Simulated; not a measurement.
# O8Te14Se2Ba4H4, r2SCAN: a self-consistent calculation at fixed positions

Program: an electronic-structure code (development build), plane waves with its own PAW datasets. The cell is a stack of two films. It was generated, and needn't be a real material.

## Input

Lengths are in Å, energies in eV and positions fractional. Keys for the starting density, mixing and convergence are left out.

```yaml
crystal:
  lattice:
    - [6.814233, 0.120441, 0.075341]
    - [-3.23464, 6.162138, 0.041226]
    - [0.187306, 0.209814, 16.983276]
  atoms:
    - { symbol: O, position: [0.760415, 0.307795, 0.033701] }
    - { symbol: Te, position: [0.079628, 0.318238, 0.033808] }
    - { symbol: O, position: [0.159232, 0.482772, 0.1387] }
    - { symbol: O, position: [0.992867, 0.100808, 0.110692] }
    - { symbol: O, position: [0.397312, 0.324471, 0.031112] }
    - { symbol: O, position: [0.671831, 0.482407, 0.138572] }
    - { symbol: Se, position: [0.277792, 0.718056, 0.156486] }
    - { symbol: Te, position: [0.825505, 0.789048, 0.100178] }
    - { symbol: O, position: [0.856512, 0.838082, 0.201034] }
    - { symbol: O, position: [0.520026, 0.82228, 0.093936] }
    - { symbol: O, position: [0.149525, 0.803766, 0.097767] }
    - { symbol: Se, position: [0.575906, 0.268235, 0.09762] }
    - { symbol: Ba, position: [0.366333, 0.585917, 0.487742] }
    - { symbol: Ba, position: [0.318812, 0.572035, 0.848696] }
    - { symbol: Ba, position: [0.651962, 0.260504, 0.311931] }
    - { symbol: Ba, position: [0.6895, 0.260348, 0.663835] }
    - { symbol: H, position: [0.039065, 0.878412, 0.576806] }
    - { symbol: H, position: [0.049444, 0.878417, 0.935216] }
    - { symbol: H, position: [0.01296, 0.93393, 0.403374] }
    - { symbol: H, position: [0.001471, 0.955635, 0.749347] }
    - { symbol: Te, position: [0.838805, 0.073214, 0.492477] }
    - { symbol: Te, position: [0.855025, 0.102769, 0.850656] }
    - { symbol: Te, position: [0.17321, 0.740174, 0.318044] }
    - { symbol: Te, position: [0.192241, 0.753365, 0.666214] }
    - { symbol: Te, position: [0.326255, 0.081337, 0.487788] }
    - { symbol: Te, position: [0.336332, 0.061479, 0.84509] }
    - { symbol: Te, position: [0.687883, 0.752109, 0.309417] }
    - { symbol: Te, position: [0.68679, 0.745994, 0.663855] }
    - { symbol: Te, position: [0.87104, 0.596658, 0.485978] }
    - { symbol: Te, position: [0.862787, 0.583909, 0.842914] }
    - { symbol: Te, position: [0.18115, 0.236213, 0.314773] }
    - { symbol: Te, position: [0.18108, 0.231904, 0.667506] }
kpoints:
  mp_grid: { grid: [3, 3, 1], shift: [0.0, 0.5, 0.0] }
magnetization:
  spin_polarized: false
scf:
  occupations: { method: fermi_dirac }
  lower_state_search: "off"
hamiltonian:
  pseudopotentials: { kind: paw }
  xc: r2scan
basis:
  ecutwfc: 500
```

## Result

- Free energy: -137341.1140 eV per cell, -4291.9098 eV per atom (its zero depends on the PAW datasets)
- Energy extrapolated to zero smearing: -137340.8524 eV per cell
- Valence electrons: 348
- k-points at the start of the run: 5
- Spin: not polarised

Electrons near each atom are the smooth valence density's integral over a sphere (radii in Å: O 0.95, Te 1.40, Se 1.40, Ba 1.40, H 0.66). The spheres may overlap, only waves up to 11 Å⁻¹ are summed, and the values aren't ionic charges.

| Atom | Electrons |
|---|---|
| O 1 | 5.97 |
| Te 2 | 14.30 |
| O 3 | 6.11 |
| O 4 | 5.84 |
| O 5 | 5.69 |
| O 6 | 6.14 |
| Se 7 | 17.80 |
| Te 8 | 14.83 |
| O 9 | 5.90 |
| O 10 | 5.71 |
| O 11 | 5.92 |
| Se 12 | 17.75 |
| Ba 13 | 7.39 |
| Ba 14 | 7.39 |
| Ba 15 | 7.39 |
| Ba 16 | 7.38 |
| H 17 | 0.53 |
| H 18 | 0.49 |
| H 19 | 0.52 |
| H 20 | 0.51 |
| Te 21 | 14.02 |
| Te 22 | 13.98 |
| Te 23 | 14.05 |
| Te 24 | 14.03 |
| Te 25 | 14.05 |
| Te 26 | 13.99 |
| Te 27 | 14.09 |
| Te 28 | 14.04 |
| Te 29 | 14.05 |
| Te 30 | 14.02 |
| Te 31 | 14.04 |
| Te 32 | 14.05 |

Long-wave Fourier components of the smooth valence density, as its integral over the cell times exp(-iG·r), in electrons:

| h k l | d, Å | Re | Im |
|---|---|---|---|
| 0 0 1 | 16.976 | 9.25 | -21.9 |
| 0 0 2 | 8.488 | -1.83 | -34.0 |
| 0 1 0 | 6.217 | 5.48 | 11.2 |
| 1 0 0 | 6.087 | 27.6 | -4.36 |
| 0 1 1 | 5.884 | 2.55 | -6.03 |
| 1 -1 0 | 5.861 | 13.1 | -12.3 |
| 0 1 -1 | 5.793 | -29.9 | -25.1 |
| 1 0 1 | 5.787 | -1.78 | 9.62 |
| 1 0 -1 | 5.675 | 1.28 | 0.51 |
| 0 0 3 | 5.659 | -21.1 | -40.9 |
| 1 -1 1 | 5.552 | -6.23 | 1.85 |
| 1 -1 -1 | 5.529 | -12.3 | 8.36 |
| 0 1 2 | 5.075 | 14.2 | -22.8 |
| 1 0 2 | 5.021 | 2.28 | 19.4 |

This state isn't known to be the ground state.
